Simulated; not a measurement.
# Ga14Rb2, r2SCAN: a self-consistent calculation at fixed positions

Program: an electronic-structure code (development build), plane waves with its own PAW datasets. The cell is a known structure type with other elements put in, at an estimated volume. It was generated, and needn't be a real material.

## Input

Lengths are in Å, energies in eV and positions fractional. Keys for the starting density, mixing and convergence are left out.

```yaml
crystal:
  lattice:
    - [6.545286, 0.0, 0.0]
    - [-3.272643, 5.668386, 0.0]
    - [-3.272643, 1.889462, 9.572402]
  atoms:
    - { symbol: Ga, position: [0.4602, 0.5398, 0.3806] }
    - { symbol: Ga, position: [0.5398, 0.4602, 0.6194] }
    - { symbol: Ga, position: [0.2174, 0.7826, 0.2322] }
    - { symbol: Ga, position: [0.2174, 0.2026, 0.2322] }
    - { symbol: Ga, position: [0.7974, 0.7826, 0.2322] }
    - { symbol: Ga, position: [0.7826, 0.2174, 0.7678] }
    - { symbol: Ga, position: [0.2026, 0.2174, 0.7678] }
    - { symbol: Ga, position: [0.7826, 0.7974, 0.7678] }
    - { symbol: Ga, position: [0.8118, 0.1882, 0.0504] }
    - { symbol: Ga, position: [0.8118, 0.5732, 0.0504] }
    - { symbol: Ga, position: [0.4268, 0.1882, 0.0504] }
    - { symbol: Ga, position: [0.1882, 0.8118, 0.9496] }
    - { symbol: Ga, position: [0.5732, 0.8118, 0.9496] }
    - { symbol: Ga, position: [0.1882, 0.4268, 0.9496] }
    - { symbol: Rb, position: [0.8047, 0.1953, 0.4141] }
    - { symbol: Rb, position: [0.1953, 0.8047, 0.5859] }
kpoints:
  mp_grid: { grid: [3, 3, 2], shift: [0.0, 0.0, 0.0] }
magnetization:
  spin_polarized: false
scf:
  occupations: { method: methfessel_paxton, width: 0.0212 }
  lower_state_search: "off"
hamiltonian:
  pseudopotentials: { kind: paw }
  xc: r2scan
basis:
  ecutwfc: 500
```

## Result

- Free energy: -59621.7804 eV per cell, -3726.3613 eV per atom (its zero depends on the PAW datasets)
- Energy extrapolated to zero smearing: -59621.7800 eV per cell
- Valence electrons: 200
- k-points at the start of the run: 8
- Spin: not polarised

Electrons near each atom are the smooth valence density's integral over a sphere (radii in Å: Ga 1.40, Rb 1.40). The spheres may overlap, only waves up to 11 Å⁻¹ are summed, and the values aren't ionic charges.

| Atom | Electrons |
|---|---|
| Ga 1 | 12.14 |
| Ga 2 | 12.14 |
| Ga 3 | 12.00 |
| Ga 4 | 12.00 |
| Ga 5 | 12.00 |
| Ga 6 | 12.00 |
| Ga 7 | 12.00 |
| Ga 8 | 12.00 |
| Ga 9 | 12.26 |
| Ga 10 | 12.25 |
| Ga 11 | 12.25 |
| Ga 12 | 12.26 |
| Ga 13 | 12.25 |
| Ga 14 | 12.25 |
| Rb 15 | 7.52 |
| Rb 16 | 7.52 |

Long-wave Fourier components of the smooth valence density, as its integral over the cell times exp(-iG·r), in electrons:

| h k l | d, Å | Re | Im |
|---|---|---|---|
| 0 0 1 | 9.572 | 47.1 | 0.00 |
| 0 1 0 | 5.561 | -4.85 | 0.00 |
| 1 0 0 | 5.561 | -4.85 | 0.00 |
| 1 -1 -1 | 5.561 | -4.85 | 0.00 |
| 0 1 1 | 5.272 | 21.2 | 0.00 |
| 1 0 -1 | 5.272 | 21.2 | 0.00 |
| 1 -1 0 | 5.272 | 21.2 | 0.00 |
| 0 0 2 | 4.786 | -3.97 | 0.00 |
| 0 1 -1 | 4.449 | 0.85 | 0.00 |
| 1 0 1 | 4.449 | 0.85 | 0.00 |
| 1 -1 -2 | 4.449 | 0.83 | 0.00 |
| 0 1 2 | 4.034 | -24.9 | 0.00 |
| 1 0 -2 | 4.034 | -24.9 | 0.00 |
| 1 -1 1 | 4.034 | -24.9 | 0.00 |

This state isn't known to be the ground state.
